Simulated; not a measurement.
# Er4Pt8, PBE: a self-consistent calculation at fixed positions

Program: an electronic-structure code (development build), plane waves with its own PAW datasets. The cell matches entry 1524291 of the Crystallography Open Database, at 1.029 times its volume per atom.

## Input

Lengths are in Å, energies in eV and positions fractional. Keys for the starting density, mixing and convergence are left out.

```yaml
crystal:
  lattice:
    - [3.82374753, 3.82374753, 7.64749507]
    - [7.64749507, 3.82374753, 3.82374753]
    - [3.82374753, 7.64749507, 3.82374753]
  atoms:
    - { symbol: Er, position: [0.0, 0.0, 0.0], spin: 3.0 }
    - { symbol: Er, position: [0.5, 0.5, 0.5], spin: 3.0 }
    - { symbol: Er, position: [0.125, 0.125, 0.125], spin: 3.0 }
    - { symbol: Er, position: [0.625, 0.625, 0.625], spin: 3.0 }
    - { symbol: Pt, position: [0.3125, 0.3125, 0.3125] }
    - { symbol: Pt, position: [0.8125, 0.8125, 0.8125] }
    - { symbol: Pt, position: [0.0625, 0.5625, 0.0625] }
    - { symbol: Pt, position: [0.5625, 0.0625, 0.5625] }
    - { symbol: Pt, position: [0.0625, 0.5625, 0.5625] }
    - { symbol: Pt, position: [0.5625, 0.0625, 0.0625] }
    - { symbol: Pt, position: [0.0625, 0.0625, 0.5625] }
    - { symbol: Pt, position: [0.5625, 0.5625, 0.0625] }
kpoints:
  mp_grid: { grid: [4, 4, 4], shift: [0.5, 0.5, 0.5] }
magnetization:
  spin_polarized: true
scf:
  occupations: { method: gaussian, width: 0.1306 }
hamiltonian:
  pseudopotentials: { kind: paw }
  xc: pbe
basis:
  ecutwfc: 420
```

## Result

- Free energy: -148545.8806 eV per cell, -12378.8234 eV per atom (its zero depends on the PAW datasets)
- Energy extrapolated to zero smearing: -148545.7675 eV per cell
- Valence electrons: 232
- k-points at the start of the run: 32 (the crystal's symmetry wasn't imposed)
- Spin: collinear

Electrons near each atom are the smooth valence density's integral over a sphere (radii in Å: Er 1.40, Pt 1.40). The spheres may overlap, only waves up to 11 Å⁻¹ are summed, and the values aren't ionic charges. The spin moments are the program's own, from other spheres that don't overlap.

| Atom | Electrons | Spin moment, μB |
|---|---|---|
| Er 1 | 19.95 | 2.56 |
| Er 2 | 19.95 | 2.56 |
| Er 3 | 19.95 | 2.56 |
| Er 4 | 19.95 | 2.56 |
| Pt 5 | 17.12 | 0.02 |
| Pt 6 | 17.12 | 0.02 |
| Pt 7 | 17.12 | 0.02 |
| Pt 8 | 17.12 | 0.02 |
| Pt 9 | 17.12 | 0.02 |
| Pt 10 | 17.12 | 0.02 |
| Pt 11 | 17.12 | 0.02 |
| Pt 12 | 17.12 | 0.02 |

Long-wave Fourier components of the smooth valence density, as its integral over the cell times exp(-iG·r), in electrons:

| h k l | d, Å | Re | Im |
|---|---|---|---|
| 0 1 1 | 4.415 | -4.73 | 4.73 |
| 1 0 1 | 4.415 | -4.73 | 4.73 |
| 1 1 0 | 4.415 | -4.73 | 4.73 |
| 2 2 2 | 4.415 | -4.73 | -4.73 |
| 0 1 -1 | 2.704 | 53.6 | 0.00 |
| 1 0 -1 | 2.704 | 53.6 | 0.00 |
| 1 -1 0 | 2.704 | 53.6 | 0.00 |
| 2 3 3 | 2.704 | 53.6 | 0.00 |
| 3 2 3 | 2.704 | 53.6 | 0.00 |
| 3 3 2 | 2.704 | 53.6 | 0.00 |
| 0 0 2 | 2.306 | 46.3 | -46.3 |
| 0 2 0 | 2.306 | 46.3 | -46.3 |
| 2 0 0 | 2.306 | 46.3 | -46.3 |
| 2 3 1 | 2.306 | 46.2 | 46.2 |

This state isn't known to be the ground state. An open f shell has many self-consistent states, and a run often ends in a higher one.
